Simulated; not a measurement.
# Ru2Si2Gd2La3Br3Ga, PBE: a self-consistent calculation at fixed positions

Program: an electronic-structure code (development build), plane waves with its own PAW datasets. The cell is a stack of two films. It was generated, and needn't be a real material.

## Input

Lengths are in Å, energies in eV and positions fractional. Keys for the starting density, mixing and convergence are left out.

```yaml
crystal:
  lattice:
    - [5.936375, -0.008645, -0.006925]
    - [-0.009139, 6.283924, -0.007613]
    - [-0.010607, -0.01103, 9.059767]
  atoms:
    - { symbol: Ru, position: [0.6101, 0.274739, 0.087144] }
    - { symbol: Ru, position: [0.108652, 0.253582, 0.094259] }
    - { symbol: Si, position: [0.840056, 0.450891, 0.244091] }
    - { symbol: Si, position: [0.365371, 0.077651, 0.273762] }
    - { symbol: Gd, position: [0.85494, 0.950126, 0.244679] }
    - { symbol: Gd, position: [0.368011, 0.579629, 0.256946] }
    - { symbol: La, position: [0.046102, 0.891263, 0.837961] }
    - { symbol: La, position: [0.523341, 0.883518, 0.513223] }
    - { symbol: La, position: [0.062807, 0.39907, 0.501648] }
    - { symbol: Br, position: [0.065363, 0.386983, 0.821243] }
    - { symbol: Br, position: [0.527574, 0.89432, 0.833492] }
    - { symbol: Br, position: [0.532592, 0.383458, 0.510247] }
    - { symbol: Ga, position: [0.029499, 0.877226, 0.518919] }
kpoints:
  mp_grid: { grid: [3, 3, 2], shift: [0.5, 0.5, 0.5] }
magnetization:
  spin_polarized: false
scf:
  occupations: { method: fermi_dirac }
  lower_state_search: "off"
hamiltonian:
  pseudopotentials: { kind: paw }
  xc: pbe
basis:
  ecutwfc: 420
```

## Result

- Free energy: -62568.6435 eV per cell, -4812.9726 eV per atom (its zero depends on the PAW datasets)
- Energy extrapolated to zero smearing: -62567.7469 eV per cell
- Valence electrons: 143
- k-points at the start of the run: 9
- Spin: not polarised

Electrons near each atom are the smooth valence density's integral over a sphere (radii in Å: Ru 1.40, Si 1.40, Gd 1.40, La 1.40, Br 1.40, Ga 1.40). The spheres may overlap, only waves up to 11 Å⁻¹ are summed, and the values aren't ionic charges.

| Atom | Electrons |
|---|---|
| Ru 1 | 15.13 |
| Ru 2 | 15.15 |
| Si 3 | 3.69 |
| Si 4 | 3.46 |
| Gd 5 | 16.02 |
| Gd 6 | 16.05 |
| La 7 | 8.21 |
| La 8 | 8.44 |
| La 9 | 8.40 |
| Br 10 | 6.16 |
| Br 11 | 6.15 |
| Br 12 | 6.26 |
| Ga 13 | 12.20 |

Long-wave Fourier components of the smooth valence density, as its integral over the cell times exp(-iG·r), in electrons:

| h k l | d, Å | Re | Im |
|---|---|---|---|
| 0 0 1 | 9.060 | -2.21 | -34.6 |
| 0 1 0 | 6.284 | 8.90 | -8.13 |
| 1 0 0 | 5.936 | 11.7 | -5.45 |
| 0 1 -1 | 5.169 | 7.95 | -31.3 |
| 0 1 1 | 5.157 | -11.7 | -18.6 |
| 1 0 -1 | 4.971 | -5.48 | -4.18 |
| 1 0 1 | 4.960 | 2.06 | 9.78 |
| 0 0 2 | 4.530 | -1.21 | -13.0 |
| 1 -1 0 | 4.322 | 13.4 | 16.4 |
| 1 1 0 | 4.309 | 14.7 | 14.8 |
| 1 -1 -1 | 3.901 | -16.2 | 15.1 |
| 1 -1 1 | 3.901 | 14.3 | -11.2 |
| 1 1 -1 | 3.896 | -14.2 | 11.5 |
| 1 1 1 | 3.886 | 11.6 | -19.9 |

This state isn't known to be the ground state.
